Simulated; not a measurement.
# Ba4S8K2, PBE: a self-consistent calculation at fixed positions

Program: an electronic-structure code (development build), plane waves with its own PAW datasets. The cell is a known structure type with other elements put in, at an estimated volume. It was generated, and needn't be a real material.

## Input

Lengths are in Å, energies in eV and positions fractional. Keys for the starting density, mixing and convergence are left out.

```yaml
crystal:
  lattice:
    - [0.0, 5.799449, 5.799449]
    - [5.799449, 0.0, 5.799449]
    - [5.799449, 5.799449, 0.0]
  atoms:
    - { symbol: Ba, position: [0.625, 0.625, 0.625] }
    - { symbol: Ba, position: [0.125, 0.625, 0.625] }
    - { symbol: Ba, position: [0.625, 0.625, 0.125] }
    - { symbol: Ba, position: [0.625, 0.125, 0.625] }
    - { symbol: S, position: [0.3893, 0.3893, 0.3893] }
    - { symbol: S, position: [0.4179, 0.8607, 0.8607] }
    - { symbol: S, position: [0.3893, 0.3893, 0.8321] }
    - { symbol: S, position: [0.8607, 0.4179, 0.8607] }
    - { symbol: S, position: [0.8321, 0.3893, 0.3893] }
    - { symbol: S, position: [0.8607, 0.8607, 0.8607] }
    - { symbol: S, position: [0.3893, 0.8321, 0.3893] }
    - { symbol: S, position: [0.8607, 0.8607, 0.4179] }
    - { symbol: K, position: [0.0, 0.0, 0.0] }
    - { symbol: K, position: [0.25, 0.25, 0.25] }
kpoints:
  mp_grid: { grid: [3, 3, 3], shift: [0.0, 0.0, 0.0] }
magnetization:
  spin_polarized: false
scf:
  occupations: { method: fermi_dirac }
  lower_state_search: "off"
hamiltonian:
  pseudopotentials: { kind: paw }
  xc: pbe
basis:
  ecutwfc: 420
```

## Result

- Free energy: -34096.0160 eV per cell, -2435.4297 eV per atom (its zero depends on the PAW datasets)
- Energy extrapolated to zero smearing: -34095.6101 eV per cell
- Valence electrons: 106
- k-points at the start of the run: 4
- Spin: not polarised

Electrons near each atom are the smooth valence density's integral over a sphere (radii in Å: Ba 1.40, S 1.32, K 1.40). The spheres may overlap, only waves up to 11 Å⁻¹ are summed, and the values aren't ionic charges.

| Atom | Electrons |
|---|---|
| Ba 1 | 7.64 |
| Ba 2 | 7.64 |
| Ba 3 | 7.64 |
| Ba 4 | 7.64 |
| S 5 | 5.32 |
| S 6 | 5.32 |
| S 7 | 5.32 |
| S 8 | 5.32 |
| S 9 | 5.32 |
| S 10 | 5.32 |
| S 11 | 5.32 |
| S 12 | 5.32 |
| K 13 | 7.96 |
| K 14 | 7.96 |

Long-wave Fourier components of the smooth valence density, as its integral over the cell times exp(-iG·r), in electrons:

| h k l | d, Å | Re | Im |
|---|---|---|---|
| 0 0 1 | 6.697 | -7.24 | 7.24 |
| 0 1 0 | 6.697 | -7.24 | 7.24 |
| 1 0 0 | 6.697 | -7.24 | 7.24 |
| 1 1 1 | 6.697 | -7.24 | -7.24 |
| 1 2 1 | 4.101 | 13.8 | 0.00 |
| 2 1 1 | 4.101 | 13.8 | 0.00 |
| 0 1 -1 | 4.101 | 13.8 | 0.00 |
| 1 0 -1 | 4.101 | 13.8 | 0.00 |
| 1 1 2 | 4.101 | 13.8 | 0.00 |
| 1 -1 0 | 4.101 | 13.8 | 0.00 |
| 0 1 2 | 3.497 | 11.1 | 11.1 |
| 0 2 1 | 3.497 | 11.1 | 11.1 |
| 1 0 2 | 3.497 | 11.1 | 11.1 |
| 1 1 -1 | 3.497 | 11.1 | -11.1 |

This state isn't known to be the ground state.
